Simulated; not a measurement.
# Ir3Ge3Yb3, a composed functional +U: a self-consistent calculation at fixed positions

Program: an electronic-structure code (development build), plane waves with its own PAW datasets. The cell is a known structure type with other elements put in, at an estimated volume. It was generated, and needn't be a real material.

## Input

Lengths are in Å, energies in eV and positions fractional. Keys for the starting density, mixing and convergence are left out.

```yaml
crystal:
  lattice:
    - [6.98181, 0.0, 0.0]
    - [-3.490905, 6.046429, 0.0]
    - [0.0, 0.0, 4.217377]
  atoms:
    - { symbol: Ir, position: [0.2347, 0.0, 0.5] }
    - { symbol: Ir, position: [0.7653, 0.7653, 0.5] }
    - { symbol: Ir, position: [0.0, 0.2347, 0.5] }
    - { symbol: Ge, position: [0.3333, 0.6667, 0.5] }
    - { symbol: Ge, position: [0.6667, 0.3333, 0.5] }
    - { symbol: Yb, position: [0.57873, 0.0, 0.0] }
    - { symbol: Yb, position: [0.42127, 0.42127, 0.0] }
    - { symbol: Yb, position: [0.0, 0.57873, 0.0] }
    - { symbol: Ge, position: [0.0, 0.0, 0.0] }
kpoints:
  mp_grid: { grid: [3, 3, 4], shift: [0.0, 0.0, 0.0] }
magnetization:
  spin_polarized: false
scf:
  occupations: { method: fermi_dirac, width: 0.0111 }
hamiltonian:
  pseudopotentials: { kind: paw }
  xc: { exchange: pbe, correlation: pbe }
  hubbard:
    projectors: atomic
    sites:
      - { species: Ir, l: d, u: 3.49, j: 0.72 }
      - { species: Yb, l: f, u: 3.14, j: 0.56 }
basis:
  ecutwfc: 420
```

## Result

- Free energy: -90076.3714 eV per cell, -10008.4857 eV per atom (its zero depends on the PAW datasets)
- Energy extrapolated to zero smearing: -90076.3701 eV per cell
- Valence electrons: 165
- k-points at the start of the run: 12
- Spin: not polarised

Electrons near each atom are the smooth valence density's integral over a sphere (radii in Å: Ir 1.40, Ge 1.40, Yb 1.40). The spheres may overlap, only waves up to 11 Å⁻¹ are summed, and the values aren't ionic charges.

| Atom | Electrons |
|---|---|
| Ir 1 | 15.96 |
| Ir 2 | 15.96 |
| Ir 3 | 15.96 |
| Ge 4 | 12.98 |
| Ge 5 | 12.98 |
| Yb 6 | 22.09 |
| Yb 7 | 22.09 |
| Yb 8 | 22.09 |
| Ge 9 | 13.04 |

Eigenvalues of the Hubbard occupation matrices (for one spin):

- Ir 1 5d: 0.80 0.87 0.90 0.91 0.94
- Ir 2 5d: 0.80 0.87 0.90 0.91 0.94
- Ir 3 5d: 0.80 0.87 0.90 0.91 0.94
- Yb 6 4f: 0.97 0.97 0.98 0.99 0.99 0.99 0.99
- Yb 7 4f: 0.97 0.97 0.98 0.99 0.99 0.99 0.99
- Yb 8 4f: 0.97 0.97 0.98 0.99 0.99 0.99 0.99

Long-wave Fourier components of the smooth valence density, as the integral over the cell of the density times exp(-iG·r), in electrons:

| h k l | d, Å | Re | Im |
|---|---|---|---|
| 0 1 0 | 6.046 | 1.33 | 0.00 |
| 1 0 0 | 6.046 | 1.33 | 0.00 |
| 1 -1 0 | 6.046 | 1.32 | 0.00 |
| 0 0 1 | 4.217 | 7.96 | 0.00 |
| 1 1 0 | 3.491 | 0.64 | 11.3 |
| 1 -2 0 | 3.491 | 0.64 | 11.3 |
| 2 -1 0 | 3.491 | 0.64 | -11.3 |
| 0 1 1 | 3.459 | -6.17 | 0.00 |
| 0 1 -1 | 3.459 | -6.17 | 0.00 |
| 1 0 1 | 3.459 | -6.17 | 0.00 |
| 1 0 -1 | 3.459 | -6.17 | 0.00 |
| 1 -1 1 | 3.459 | -6.16 | 0.00 |
| 1 -1 -1 | 3.459 | -6.16 | 0.00 |
| 0 2 0 | 3.023 | 24.9 | 0.00 |

This state isn't known to be the ground state.
